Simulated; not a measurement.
# LaFeGa3, r2SCAN: a self-consistent calculation at fixed positions

Program: an electronic-structure code (development build), plane waves with its own PAW datasets. The cell is a known structure type with other elements put in, then strained and with its atoms displaced. It was generated, and needn't be a real material.

## Input

Lengths are in Å, energies in eV and positions fractional. Keys for the starting density, mixing and convergence are left out.

```yaml
crystal:
  lattice:
    - [0.045806, 4.365822, -0.045454]
    - [4.383621, 0.045806, 0.043139]
    - [2.165445, 2.257725, -5.035062]
  atoms:
    - { symbol: La, position: [0.988136, 0.012207, 0.999032] }
    - { symbol: Fe, position: [0.67928, 0.658171, 0.668579] }
    - { symbol: Ga, position: [0.396175, 0.415228, 0.15735] }
    - { symbol: Ga, position: [0.765401, 0.263384, 0.482822] }
    - { symbol: Ga, position: [0.246218, 0.753463, 0.495408] }
kpoints:
  mp_grid: { grid: [5, 5, 4], shift: [0.0, 0.0, 0.0] }
magnetization:
  spin_polarized: false
scf:
  occupations: { method: fermi_dirac }
  lower_state_search: "off"
hamiltonian:
  pseudopotentials: { kind: paw }
  xc: r2scan
basis:
  ecutwfc: 500
```

## Result

- Free energy: -22122.4746 eV per cell, -4424.4949 eV per atom (its zero depends on the PAW datasets)
- Energy extrapolated to zero smearing: -22122.3867 eV per cell
- Valence electrons: 66
- k-points at the start of the run: 51
- Spin: not polarised

Electrons near each atom are the smooth valence density's integral over a sphere (radii in Å: La 1.40, Fe 1.40, Ga 1.40). The spheres may overlap, only waves up to 11 Å⁻¹ are summed, and the values aren't ionic charges.

| Atom | Electrons |
|---|---|
| La 1 | 8.20 |
| Fe 2 | 15.90 |
| Ga 3 | 12.13 |
| Ga 4 | 12.24 |
| Ga 5 | 12.25 |

Long-wave Fourier components of the smooth valence density, as its integral over the cell times exp(-iG·r), in electrons:

| h k l | d, Å | Re | Im |
|---|---|---|---|
| 0 0 1 | 5.032 | -15.7 | 1.47 |
| 0 1 0 | 4.048 | -10.9 | 5.40 |
| 1 0 1 | 4.035 | -12.0 | -6.94 |
| 0 1 1 | 3.989 | -9.74 | -7.58 |
| 1 0 0 | 3.974 | -6.79 | 6.05 |
| 1 1 1 | 3.126 | 6.44 | 1.79 |
| 1 -1 0 | 3.060 | 6.20 | -0.15 |
| 0 1 -1 | 2.690 | 14.7 | -8.28 |
| 1 0 2 | 2.687 | 11.4 | 7.44 |
| 1 1 2 | 2.656 | 21.2 | 4.21 |
| 1 1 0 | 2.654 | 17.5 | -2.66 |
| 1 -1 1 | 2.648 | 21.5 | 5.26 |
| 0 1 2 | 2.639 | 13.4 | 8.64 |
| 1 0 -1 | 2.633 | 12.5 | -8.80 |

This state isn't known to be the ground state.
